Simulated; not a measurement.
# Er2P2O8, a composed functional: a self-consistent calculation at fixed positions

Program: an electronic-structure code (development build), plane waves with its own PAW datasets. The cell is a known structure type with other elements put in, at an estimated volume. It was generated, and needn't be a real material.

## Input

Lengths are in Å, energies in eV and positions fractional. Keys for the starting density, mixing and convergence are left out.

```yaml
crystal:
  lattice:
    - [-3.409247, 3.409247, 2.981215]
    - [3.409247, -3.409247, 2.981215]
    - [3.409247, 3.409247, -2.981215]
  atoms:
    - { symbol: Er, position: [0.875, 0.125, 0.75] }
    - { symbol: Er, position: [0.125, 0.875, 0.25] }
    - { symbol: P, position: [0.625, 0.375, 0.25] }
    - { symbol: P, position: [0.375, 0.625, 0.75] }
    - { symbol: O, position: [0.6398, 0.2147, 0.4251] }
    - { symbol: O, position: [0.2147, 0.2896, 0.5749] }
    - { symbol: O, position: [0.2896, 0.2147, 0.0749] }
    - { symbol: O, position: [0.2147, 0.6398, 0.9251] }
    - { symbol: O, position: [0.3602, 0.7853, 0.5749] }
    - { symbol: O, position: [0.7853, 0.3602, 0.0749] }
    - { symbol: O, position: [0.7104, 0.7853, 0.9251] }
    - { symbol: O, position: [0.7853, 0.7104, 0.4251] }
kpoints:
  mp_grid: { grid: [4, 4, 4], shift: [0.0, 0.0, 0.0] }
magnetization:
  spin_polarized: false
scf:
  occupations: { method: fermi_dirac }
hamiltonian:
  pseudopotentials: { kind: paw }
  xc: { exchange: r2scan, correlation: pbe }
basis:
  ecutwfc: 500
```

## Result

- Free energy: -30273.2406 eV per cell, -2522.7700 eV per atom (its zero depends on the PAW datasets)
- Energy extrapolated to zero smearing: -30272.8409 eV per cell
- Valence electrons: 102
- k-points at the start of the run: 36 (the crystal's symmetry wasn't imposed)
- Spin: not polarised

Electrons near each atom are the smooth valence density's integral over a sphere (radii in Å: Er 1.40, P 1.39, O 0.95). The spheres may overlap, only waves up to 11 Å⁻¹ are summed, and the values aren't ionic charges.

| Atom | Electrons |
|---|---|
| Er 1 | 19.94 |
| Er 2 | 19.94 |
| P 3 | 10.00 |
| P 4 | 10.00 |
| O 5 | 6.00 |
| O 6 | 6.00 |
| O 7 | 6.00 |
| O 8 | 6.00 |
| O 9 | 6.00 |
| O 10 | 6.00 |
| O 11 | 6.00 |
| O 12 | 6.00 |

Long-wave Fourier components of the smooth valence density, as its integral over the cell times exp(-iG·r), in electrons:

| h k l | d, Å | Re | Im |
|---|---|---|---|
| 0 1 0 | 4.488 | 16.1 | 0.00 |
| 0 1 -1 | 4.488 | -16.1 | 0.00 |
| 1 0 0 | 4.488 | 16.1 | 0.00 |
| 1 0 -1 | 4.488 | 16.1 | 0.00 |
| 1 -1 1 | 3.409 | -42.8 | 0.00 |
| 1 -1 -1 | 3.409 | 42.8 | 0.00 |
| 0 1 1 | 2.715 | 7.72 | 0.00 |
| 0 1 -2 | 2.715 | -7.73 | 0.00 |
| 1 0 1 | 2.715 | -7.70 | 0.00 |
| 1 0 -2 | 2.715 | -7.70 | 0.00 |
| 1 -2 0 | 2.715 | -7.72 | 0.00 |
| 1 -2 1 | 2.715 | -7.70 | 0.00 |
| 2 -1 0 | 2.715 | -7.73 | 0.00 |
| 2 -1 -1 | 2.715 | 7.70 | 0.00 |

This state isn't known to be the ground state.
